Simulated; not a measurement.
# Na4Sb4Be4, PBEsol: a self-consistent calculation at fixed positions

Program: an electronic-structure code (development build), plane waves with its own PAW datasets. The cell is a crystal's, with a point defect. It was generated, and needn't be a real material.

## Input

Lengths are in Å, energies in eV and positions fractional. Keys for the starting density, mixing and convergence are left out.

```yaml
crystal:
  lattice:
    - [6.0018, 3.689586, -0.161035]
    - [-1.946796, 3.596395, 0.005405]
    - [-0.187164, -0.094024, 9.028533]
  atoms:
    - { symbol: Na, position: [0.150125, 0.509234, 0.255671] }
    - { symbol: Sb, position: [0.672982, 0.964844, 0.226043] }
    - { symbol: Sb, position: [0.336022, 0.027338, 0.746176] }
    - { symbol: Sb, position: [0.808742, 0.480399, 0.715221] }
    - { symbol: Be, position: [0.131046, 0.611483, 0.755772] }
    - { symbol: Be, position: [0.665114, 0.022067, 0.751285] }
    - { symbol: Be, position: [0.358546, 0.002788, 0.263196] }
    - { symbol: Be, position: [0.822852, 0.486087, 0.251499] }
    - { symbol: Na, position: [0.01403, 0.01484, 0.01793] }
    - { symbol: Sb, position: [0.505446, 0.610107, 0.985689] }
    - { symbol: Na, position: [0.005331, 0.021745, 0.492561] }
    - { symbol: Na, position: [0.47558, 0.555364, 0.517578] }
kpoints:
  mp_grid: { grid: [3, 5, 2], shift: [0.0, 0.0, 0.0] }
magnetization:
  spin_polarized: false
scf:
  occupations: { method: fermi_dirac }
  lower_state_search: "off"
hamiltonian:
  pseudopotentials: { kind: paw }
  xc: pbesol
basis:
  ecutwfc: 420
```

## Result

- Free energy: -31892.3474 eV per cell, -2657.6956 eV per atom (its zero depends on the PAW datasets)
- Energy extrapolated to zero smearing: -31892.2695 eV per cell
- Valence electrons: 104
- k-points at the start of the run: 16
- Spin: not polarised

Electrons near each atom are the smooth valence density's integral over a sphere (radii in Å: Na 1.40, Sb 1.40, Be 1.31). The spheres may overlap, only waves up to 11 Å⁻¹ are summed, and the values aren't ionic charges.

| Atom | Electrons |
|---|---|
| Na 1 | 8.53 |
| Sb 2 | 13.40 |
| Sb 3 | 13.32 |
| Sb 4 | 13.37 |
| Be 5 | 1.79 |
| Be 6 | 2.07 |
| Be 7 | 1.65 |
| Be 8 | 1.91 |
| Na 9 | 8.25 |
| Sb 10 | 13.00 |
| Na 11 | 8.30 |
| Na 12 | 8.33 |

Long-wave Fourier components of the smooth valence density, as the integral over the cell of the density times exp(-iG·r), in electrons:

| h k l | d, Å | Re | Im |
|---|---|---|---|
| 0 0 1 | 9.021 | 3.67 | 6.07 |
| 1 0 0 | 7.029 | -8.40 | 4.68 |
| 1 0 -1 | 5.673 | -10.4 | 4.61 |
| 1 0 1 | 5.425 | -2.69 | -2.88 |
| 0 0 2 | 4.511 | -11.7 | -8.66 |
| 0 1 0 | 4.083 | 2.81 | 7.81 |
| 1 0 -2 | 3.878 | -7.47 | -4.03 |
| 0 1 1 | 3.726 | 6.65 | -0.06 |
| 1 0 2 | 3.719 | 5.83 | -5.53 |
| 0 1 -1 | 3.714 | -1.75 | 10.2 |
| 1 1 0 | 3.618 | 7.72 | -14.5 |
| 2 0 0 | 3.514 | 9.39 | 0.36 |
| 1 -1 0 | 3.449 | 10.5 | 6.53 |
| 1 1 -1 | 3.381 | -27.4 | -3.81 |

This state isn't known to be the ground state.
